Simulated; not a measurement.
# Cu2F8Na4, a composed functional: a self-consistent calculation at fixed positions

Program: an electronic-structure code (development build), plane waves with its own PAW datasets. The cell is disordered. It was generated, and needn't be a real material.

## Input

Lengths are in Å, energies in eV and positions fractional. Keys for the starting density, mixing and convergence are left out.

```yaml
crystal:
  lattice:
    - [5.635764, -0.743209, 1.030839]
    - [-0.581292, 5.844764, 0.019071]
    - [-0.487866, 0.423771, 5.479536]
  atoms:
    - { symbol: Cu, position: [0.694349, 0.508654, 0.692396] }
    - { symbol: Cu, position: [0.230003, 0.742034, 0.937476] }
    - { symbol: F, position: [0.886816, 0.685219, 0.139614] }
    - { symbol: F, position: [0.023234, 0.771731, 0.635944] }
    - { symbol: F, position: [0.943176, 0.429156, 0.979182] }
    - { symbol: F, position: [0.287196, 0.106365, 0.989285] }
    - { symbol: Na, position: [0.490573, 0.864171, 0.466992] }
    - { symbol: Na, position: [0.554567, 0.361083, 0.202468] }
    - { symbol: Na, position: [0.722107, 0.974335, 0.937667] }
    - { symbol: Na, position: [0.166024, 0.299768, 0.645369] }
    - { symbol: F, position: [0.249049, 0.561054, 0.284265] }
    - { symbol: F, position: [0.155074, 0.342497, 0.120859] }
    - { symbol: F, position: [0.965176, 0.530488, 0.395292] }
    - { symbol: F, position: [0.202205, 0.064385, 0.32304] }
kpoints:
  mp_grid: { grid: [3, 3, 4], shift: [0.5, 0.0, 0.0] }
magnetization:
  spin_polarized: false
scf:
  occupations: { method: fermi_dirac }
  lower_state_search: "off"
hamiltonian:
  pseudopotentials: { kind: paw }
  xc:
    exchange: { pbe: { weight: 1.0, kappa: 0.705, mu: 0.1692 } }
    correlation: pbe
basis:
  ecutwfc: 420
```

## Result

- Free energy: -25534.7653 eV per cell, -1823.9118 eV per atom (its zero depends on the PAW datasets)
- Energy extrapolated to zero smearing: -25534.5915 eV per cell
- Valence electrons: 130
- k-points at the start of the run: 19
- Spin: not polarised

Electrons near each atom are the smooth valence density's integral over a sphere (radii in Å: Cu 1.40, F 0.96, Na 1.40). The spheres may overlap, only waves up to 11 Å⁻¹ are summed, and the values aren't ionic charges.

| Atom | Electrons |
|---|---|
| Cu 1 | 18.18 |
| Cu 2 | 18.32 |
| F 3 | 6.68 |
| F 4 | 6.64 |
| F 5 | 6.68 |
| F 6 | 6.65 |
| Na 7 | 8.26 |
| Na 8 | 8.39 |
| Na 9 | 8.22 |
| Na 10 | 8.37 |
| F 11 | 6.72 |
| F 12 | 6.65 |
| F 13 | 6.67 |
| F 14 | 6.63 |

Long-wave Fourier components of the smooth valence density, as the integral over the cell of the density times exp(-iG·r), in electrons:

| h k l | d, Å | Re | Im |
|---|---|---|---|
| 0 1 0 | 5.690 | -25.3 | 13.3 |
| 1 0 0 | 5.600 | 11.6 | -15.5 |
| 0 0 1 | 5.466 | 14.9 | 3.44 |
| 1 -1 0 | 4.557 | -10.9 | -18.7 |
| 0 1 1 | 4.178 | -3.32 | -0.37 |
| 1 0 1 | 4.132 | -7.97 | -9.71 |
| 0 1 -1 | 3.742 | 13.5 | 4.47 |
| 1 0 -1 | 3.723 | 18.5 | -9.58 |
| 1 1 0 | 3.595 | -10.0 | -9.69 |
| 1 -1 -1 | 3.506 | -16.7 | 1.95 |
| 1 -1 1 | 3.494 | -5.80 | 2.96 |
| 1 1 1 | 3.211 | 19.1 | 21.4 |
| 0 2 0 | 2.845 | 4.69 | 7.84 |
| 1 1 -1 | 2.832 | -3.79 | 4.09 |

This state isn't known to be the ground state.
